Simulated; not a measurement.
# KLaO2, PBE: a self-consistent calculation at fixed positions

Program: an electronic-structure code (development build), plane waves with its own PAW datasets. The cell is strained, with displaced atoms. It was generated, and needn't be a real material.

## Input

Lengths are in Å, energies in eV and positions fractional. Keys for the starting density, mixing and convergence are left out.

```yaml
crystal:
  lattice:
    - [3.748894, -0.002701, -0.004332]
    - [-1.876786, 3.251437, 0.006281]
    - [-1.882528, 1.092723, 6.324185]
  atoms:
    - { symbol: K, position: [0.002553, 0.994831, 0.999076] }
    - { symbol: La, position: [0.503276, 0.493468, 0.500056] }
    - { symbol: O, position: [0.244077, 0.758136, 0.720455] }
    - { symbol: O, position: [0.752791, 0.210602, 0.283333] }
kpoints:
  mp_grid: { grid: [6, 6, 3], shift: [0.5, 0.0, 0.0] }
magnetization:
  spin_polarized: false
scf:
  occupations: { method: fermi_dirac }
  lower_state_search: "off"
hamiltonian:
  pseudopotentials: { kind: paw }
  xc: pbe
basis:
  ecutwfc: 420
```

## Result

- Free energy: -8928.0409 eV per cell, -2232.0102 eV per atom (its zero depends on the PAW datasets)
- Energy extrapolated to zero smearing: -8928.0409 eV per cell
- Valence electrons: 32
- k-points at the start of the run: 54
- Spin: not polarised

Electrons near each atom are the smooth valence density's integral over a sphere (radii in Å: K 1.40, La 1.40, O 0.95). The spheres may overlap, only waves up to 11 Å⁻¹ are summed, and the values aren't ionic charges.

| Atom | Electrons |
|---|---|
| K 1 | 7.89 |
| La 2 | 8.19 |
| O 3 | 5.58 |
| O 4 | 5.58 |

Long-wave Fourier components of the smooth valence density, as the integral over the cell of the density times exp(-iG·r), in electrons:

| h k l | d, Å | Re | Im |
|---|---|---|---|
| 0 0 1 | 6.321 | -3.03 | 0.08 |
| 1 -1 -1 | 3.205 | 1.10 | -0.03 |
| 0 1 0 | 3.202 | 2.34 | 0.13 |
| 1 0 0 | 3.199 | 1.17 | 0.01 |
| 0 0 2 | 3.160 | 0.99 | 0.27 |
| 0 1 1 | 3.077 | 0.11 | -0.44 |
| 1 0 -1 | 3.071 | 0.20 | -0.40 |
| 1 -1 0 | 3.071 | 0.23 | 0.30 |
| 1 -1 -2 | 2.684 | 16.1 | -1.01 |
| 0 1 -1 | 2.677 | 15.7 | 1.13 |
| 1 0 1 | 2.677 | 16.1 | -0.13 |
| 0 1 2 | 2.471 | 3.24 | 0.21 |
| 1 0 -2 | 2.467 | 4.14 | 0.04 |
| 1 -1 1 | 2.464 | 4.18 | -0.29 |

This state isn't known to be the ground state.
